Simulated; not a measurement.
# K2Sn2Sb2, a composed functional: a self-consistent calculation at fixed positions

Program: an electronic-structure code (development build), plane waves with its own PAW datasets. The cell is a known structure type with other elements put in, at an estimated volume, with no exact symmetry. It was generated, and needn't be a real material.

## Input

Lengths are in Å, energies in eV and positions fractional. Keys for the starting density, mixing and convergence are left out.

```yaml
crystal:
  lattice:
    - [2.06683638, 3.65377183, -0.02515283]
    - [-2.13002714, 3.69025478, -0.00804306]
    - [-0.05168652, -0.05789743, 12.75143776]
  atoms:
    - { symbol: K, position: [0.23161, 0.456765, 0.712289] }
    - { symbol: K, position: [0.647658, 0.678061, 0.210751] }
    - { symbol: Sn, position: [0.072626, 0.974815, 0.005095] }
    - { symbol: Sn, position: [0.023702, 0.991674, 0.503391] }
    - { symbol: Sb, position: [0.363743, 0.302556, 0.380945] }
    - { symbol: Sb, position: [0.659676, 0.706254, 0.893637] }
kpoints:
  mp_grid: { grid: [5, 5, 2], shift: [0.5, 0.5, 0.0] }
magnetization:
  spin_polarized: false
scf:
  occupations: { method: fermi_dirac, width: 0.099 }
  lower_state_search: "off"
hamiltonian:
  pseudopotentials: { kind: paw }
  xc:
    exchange: { pbe: { weight: 1.0, kappa: 0.8, mu: 0.1062 } }
    correlation: lda
basis:
  ecutwfc: 420
```

## Result

- Free energy: -27901.5974 eV per cell, -4650.2662 eV per atom (its zero depends on the PAW datasets)
- Energy extrapolated to zero smearing: -27901.5955 eV per cell
- Valence electrons: 76
- k-points at the start of the run: 26
- Spin: not polarised

Electrons near each atom are the smooth valence density's integral over a sphere (radii in Å: K 1.40, Sn 1.40, Sb 1.40). The spheres may overlap, only waves up to 11 Å⁻¹ are summed, and the values aren't ionic charges.

| Atom | Electrons |
|---|---|
| K 1 | 7.88 |
| K 2 | 7.89 |
| Sn 3 | 12.36 |
| Sn 4 | 12.27 |
| Sb 5 | 13.24 |
| Sb 6 | 13.31 |

Long-wave Fourier components of the smooth valence density, as its integral over the cell times exp(-iG·r), in electrons:

| h k l | d, Å | Re | Im |
|---|---|---|---|
| 0 0 1 | 12.751 | 0.82 | -1.02 |
| 0 0 2 | 6.375 | 14.9 | 17.5 |
| 0 0 3 | 4.250 | 2.08 | 0.94 |
| 1 1 0 | 3.671 | 1.61 | -2.29 |
| 0 1 0 | 3.671 | 4.56 | 5.90 |
| 1 0 0 | 3.616 | 2.80 | -5.77 |
| 1 1 -1 | 3.537 | -2.53 | -16.3 |
| 0 1 1 | 3.530 | -5.20 | 14.7 |
| 0 1 -1 | 3.525 | 6.87 | 19.8 |
| 1 1 1 | 3.520 | -1.60 | -17.0 |
| 1 0 -1 | 3.490 | -0.60 | 7.02 |
| 1 0 1 | 3.469 | -1.84 | 17.0 |
| 1 1 -2 | 3.194 | 20.4 | 5.14 |
| 0 0 4 | 3.188 | 5.38 | 12.3 |

This state isn't known to be the ground state.
